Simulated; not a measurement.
# Ru2PrGe2, PBE: a self-consistent calculation at fixed positions

Program: an electronic-structure code (development build), plane waves with its own PAW datasets. The cell is strained, with displaced atoms. It was generated, and needn't be a real material.

## Input

Lengths are in Å, energies in eV and positions fractional. Keys for the starting density, mixing and convergence are left out.

```yaml
crystal:
  lattice:
    - [-0.047867, 4.205027, 0.045347]
    - [4.197893, -0.047867, 0.005225]
    - [2.068871, 2.025276, -4.894543]
  atoms:
    - { symbol: Ru, position: [0.807303, 0.226766, 0.497642] }
    - { symbol: Ru, position: [0.162873, 0.739599, 0.500396] }
    - { symbol: Pr, position: [0.020574, 0.042188, 0.006744] }
    - { symbol: Ge, position: [0.367552, 0.353757, 0.252693] }
    - { symbol: Ge, position: [0.619018, 0.653156, 0.742998] }
kpoints:
  mp_grid: { grid: [5, 5, 4], shift: [0.0, 0.5, 0.5] }
magnetization:
  spin_polarized: false
scf:
  occupations: { method: fermi_dirac }
  lower_state_search: "off"
hamiltonian:
  pseudopotentials: { kind: paw }
  xc: pbe
basis:
  ecutwfc: 420
```

## Result

- Free energy: -27282.5067 eV per cell, -5456.5013 eV per atom (its zero depends on the PAW datasets)
- Energy extrapolated to zero smearing: -27282.2930 eV per cell
- Valence electrons: 73
- k-points at the start of the run: 50
- Spin: not polarised

Electrons near each atom are the smooth valence density's integral over a sphere (radii in Å: Ru 1.40, Pr 1.40, Ge 1.40). The spheres may overlap, only waves up to 11 Å⁻¹ are summed, and the values aren't ionic charges.

| Atom | Electrons |
|---|---|
| Ru 1 | 15.63 |
| Ru 2 | 15.61 |
| Pr 3 | 10.47 |
| Ge 4 | 13.68 |
| Ge 5 | 13.80 |

Long-wave Fourier components of the smooth valence density, as its integral over the cell times exp(-iG·r), in electrons:

| h k l | d, Å | Re | Im |
|---|---|---|---|
| 0 0 1 | 4.919 | -17.9 | -0.57 |
| 1 0 0 | 3.896 | 2.40 | -0.69 |
| 0 1 0 | 3.864 | -4.68 | -1.63 |
| 0 1 1 | 3.856 | -11.3 | -2.31 |
| 1 0 1 | 3.836 | -17.7 | -3.17 |
| 1 -1 0 | 3.005 | 7.59 | 2.20 |
| 1 1 1 | 2.937 | 6.72 | -5.26 |
| 1 0 -1 | 2.613 | 9.94 | -0.68 |
| 0 1 -1 | 2.588 | 18.3 | -1.54 |
| 0 1 2 | 2.580 | 16.3 | -1.33 |
| 1 -1 -1 | 2.579 | 20.8 | 0.60 |
| 1 0 2 | 2.559 | 24.1 | 0.72 |
| 1 -1 1 | 2.549 | 15.5 | 0.06 |
| 1 1 0 | 2.541 | 15.7 | 1.29 |

This state isn't known to be the ground state.
